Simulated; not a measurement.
# Gd2Hg2, PBE: a self-consistent calculation at fixed positions

Program: an electronic-structure code (development build), plane waves with its own PAW datasets. The cell is disordered. It was generated, and needn't be a real material.

## Input

Lengths are in Å, energies in eV and positions fractional. Keys for the starting density, mixing and convergence are left out.

```yaml
crystal:
  lattice:
    - [5.180861, -0.216473, 1.010082]
    - [0.79734, 5.512741, 0.272141]
    - [0.14925, -0.083213, 3.916128]
  atoms:
    - { symbol: Gd, position: [0.098723, 0.070793, 0.81282] }
    - { symbol: Gd, position: [0.618331, 0.756688, 0.272684] }
    - { symbol: Hg, position: [0.25425, 0.551363, 0.906873] }
    - { symbol: Hg, position: [0.627692, 0.250002, 0.54098] }
kpoints:
  mp_grid: { grid: [4, 3, 5], shift: [0.5, 0.0, 0.0] }
magnetization:
  spin_polarized: false
scf:
  occupations: { method: fermi_dirac }
  lower_state_search: "off"
hamiltonian:
  pseudopotentials: { kind: paw }
  xc: pbe
basis:
  ecutwfc: 420
```

## Result

- Free energy: -46277.8575 eV per cell, -11569.4644 eV per atom (its zero depends on the PAW datasets)
- Energy extrapolated to zero smearing: -46277.0041 eV per cell
- Valence electrons: 76
- k-points at the start of the run: 30
- Spin: not polarised

Electrons near each atom are the smooth valence density's integral over a sphere (radii in Å: Gd 1.40, Hg 1.40). The spheres may overlap, only waves up to 11 Å⁻¹ are summed, and the values aren't ionic charges.

| Atom | Electrons |
|---|---|
| Gd 1 | 15.90 |
| Gd 2 | 15.89 |
| Hg 3 | 18.77 |
| Hg 4 | 18.77 |

Long-wave Fourier components of the smooth valence density, as the integral over the cell of the density times exp(-iG·r), in electrons:

| h k l | d, Å | Re | Im |
|---|---|---|---|
| 0 1 0 | 5.543 | -2.24 | -3.26 |
| 1 0 0 | 5.114 | -11.0 | -3.33 |
| 1 1 0 | 3.971 | 13.2 | 4.42 |
| 0 0 1 | 3.815 | 1.03 | 11.1 |
| 1 -1 0 | 3.578 | 5.10 | 10.8 |
| 1 0 1 | 3.458 | 33.2 | -10.4 |
| 0 1 1 | 3.155 | 9.68 | 14.6 |
| 0 1 -1 | 3.131 | -22.6 | 10.7 |
| 1 1 1 | 3.042 | -9.67 | 15.7 |
| 1 -1 1 | 2.836 | 13.3 | 14.2 |
| 0 2 0 | 2.772 | -5.95 | -13.8 |
| 1 0 -1 | 2.771 | -4.58 | -33.2 |
| 2 0 0 | 2.557 | -7.23 | -27.8 |
| 1 2 0 | 2.551 | 7.48 | -31.7 |

This state isn't known to be the ground state. Spin polarisation was switched off, and a magnetic state may lie much lower.
